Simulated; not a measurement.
# S4Te8, a composed functional: a self-consistent calculation at fixed positions

Program: an electronic-structure code (development build), plane waves with its own PAW datasets. The cell is a known structure type with other elements put in, at an estimated volume. It was generated, and needn't be a real material.

## Input

Lengths are in Å, energies in eV and positions fractional. Keys for the starting density, mixing and convergence are left out.

```yaml
crystal:
  lattice:
    - [5.897991, 0.0, 0.0]
    - [0.0, 5.897991, 0.0]
    - [0.0, 0.0, 9.337279]
  atoms:
    - { symbol: S, position: [0.0268, 0.0268, 0.0] }
    - { symbol: S, position: [0.4732, 0.5268, 0.25] }
    - { symbol: S, position: [0.9732, 0.9732, 0.5] }
    - { symbol: S, position: [0.5268, 0.4732, 0.75] }
    - { symbol: Te, position: [0.1386, 0.2576, 0.1862] }
    - { symbol: Te, position: [0.2424, 0.6386, 0.4362] }
    - { symbol: Te, position: [0.8614, 0.7424, 0.6862] }
    - { symbol: Te, position: [0.7576, 0.3614, 0.9362] }
    - { symbol: Te, position: [0.6386, 0.2424, 0.5638] }
    - { symbol: Te, position: [0.7424, 0.8614, 0.3138] }
    - { symbol: Te, position: [0.3614, 0.7576, 0.0638] }
    - { symbol: Te, position: [0.2576, 0.1386, 0.8138] }
kpoints:
  mp_grid: { grid: [3, 3, 2], shift: [0.5, 0.5, 0.5] }
magnetization:
  spin_polarized: false
scf:
  occupations: { method: fermi_dirac }
  lower_state_search: "off"
hamiltonian:
  pseudopotentials: { kind: paw }
  xc: { exchange: { pbe: 0.33, rpbe: 0.67 }, correlation: pbe }
basis:
  ecutwfc: 420
```

## Result

- Free energy: -59495.0464 eV per cell, -4957.9205 eV per atom (its zero depends on the PAW datasets)
- Energy extrapolated to zero smearing: -59494.9484 eV per cell
- Valence electrons: 152
- k-points at the start of the run: 3
- Spin: not polarised

Electrons near each atom are the smooth valence density's integral over a sphere (radii in Å: S 1.32, Te 1.40). The spheres may overlap, only waves up to 11 Å⁻¹ are summed, and the values aren't ionic charges.

| Atom | Electrons |
|---|---|
| S 1 | 5.64 |
| S 2 | 5.64 |
| S 3 | 5.64 |
| S 4 | 5.64 |
| Te 5 | 14.17 |
| Te 6 | 14.17 |
| Te 7 | 14.17 |
| Te 8 | 14.17 |
| Te 9 | 14.17 |
| Te 10 | 14.17 |
| Te 11 | 14.17 |
| Te 12 | 14.17 |

Long-wave Fourier components of the smooth valence density, as its integral over the cell times exp(-iG·r), in electrons:

| h k l | d, Å | Re | Im |
|---|---|---|---|
| 0 1 1 | 4.987 | 13.5 | -13.5 |
| 0 1 -1 | 4.987 | -13.5 | -13.5 |
| 1 0 1 | 4.987 | -13.5 | -13.5 |
| 1 0 -1 | 4.987 | 13.5 | -13.5 |
| 1 1 0 | 4.170 | 11.9 | 0.00 |
| 1 -1 0 | 4.170 | 11.9 | 0.00 |
| 1 1 1 | 3.808 | 0.00 | -40.7 |
| 1 1 -1 | 3.808 | 0.00 | -40.7 |
| 1 -1 1 | 3.808 | 40.7 | 0.00 |
| 1 -1 -1 | 3.808 | -40.7 | 0.00 |
| 0 1 2 | 3.661 | -4.86 | 0.00 |
| 0 1 -2 | 3.661 | -4.86 | 0.00 |
| 1 0 2 | 3.661 | -4.86 | 0.00 |
| 1 0 -2 | 3.661 | -4.86 | 0.00 |

This state isn't known to be the ground state.
